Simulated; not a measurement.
# La2Sn2Cd2, r2SCAN: a self-consistent calculation at fixed positions

Program: an electronic-structure code (development build), plane waves with its own PAW datasets. The cell is a known structure type with other elements put in, at an estimated volume, with no exact symmetry. It was generated, and needn't be a real material.

## Input

Lengths are in Å, energies in eV and positions fractional. Keys for the starting density, mixing and convergence are left out.

```yaml
crystal:
  lattice:
    - [-0.00393079, 4.62139709, 0.00477353]
    - [4.62343071, -0.00393079, -0.00248308]
    - [2.31399577, 2.3005711, -7.90052701]
  atoms:
    - { symbol: La, position: [0.95395, 0.919975, 0.042175] }
    - { symbol: La, position: [0.744909, 0.281334, 0.478579] }
    - { symbol: Sn, position: [0.418386, 0.348535, 0.205431] }
    - { symbol: Sn, position: [0.146946, 0.672499, 0.676351] }
    - { symbol: Cd, position: [0.571548, 0.645642, 0.86227] }
    - { symbol: Cd, position: [0.332373, 0.789094, 0.339684] }
kpoints:
  mp_grid: { grid: [4, 4, 3], shift: [0.5, 0.0, 0.5] }
magnetization:
  spin_polarized: false
scf:
  occupations: { method: fermi_dirac }
hamiltonian:
  pseudopotentials: { kind: paw }
  xc: r2scan
basis:
  ecutwfc: 500
```

## Result

- Free energy: -41145.6209 eV per cell, -6857.6035 eV per atom (its zero depends on the PAW datasets)
- Energy extrapolated to zero smearing: -41145.5629 eV per cell
- Valence electrons: 90
- k-points at the start of the run: 24
- Spin: not polarised

Electrons near each atom are the smooth valence density's integral over a sphere (radii in Å: La 1.40, Sn 1.40, Cd 1.40). The spheres may overlap, only waves up to 11 Å⁻¹ are summed, and the values aren't ionic charges.

| Atom | Electrons |
|---|---|
| La 1 | 8.15 |
| La 2 | 8.17 |
| Sn 3 | 12.60 |
| Sn 4 | 12.37 |
| Cd 5 | 18.92 |
| Cd 6 | 19.15 |

Long-wave Fourier components of the smooth valence density, as its integral over the cell times exp(-iG·r), in electrons:

| h k l | d, Å | Re | Im |
|---|---|---|---|
| 0 0 1 | 7.902 | -0.29 | -6.08 |
| 0 1 1 | 4.439 | -14.6 | -8.07 |
| 1 0 0 | 4.438 | -19.7 | -12.4 |
| 0 1 0 | 4.436 | -12.8 | 26.5 |
| 1 0 1 | 4.433 | -17.9 | 18.6 |
| 0 0 2 | 3.951 | -13.3 | 15.0 |
| 1 0 -1 | 3.478 | 7.60 | 1.96 |
| 0 1 2 | 3.477 | -9.70 | -10.8 |
| 0 1 -1 | 3.473 | 9.15 | 10.8 |
| 1 0 2 | 3.470 | 8.88 | -3.65 |
| 1 -1 0 | 3.271 | -1.65 | 3.10 |
| 1 1 1 | 3.266 | -2.04 | -6.59 |
| 1 -1 -1 | 3.025 | 32.1 | -3.59 |
| 1 -1 1 | 3.020 | 23.9 | 6.97 |

This state isn't known to be the ground state.
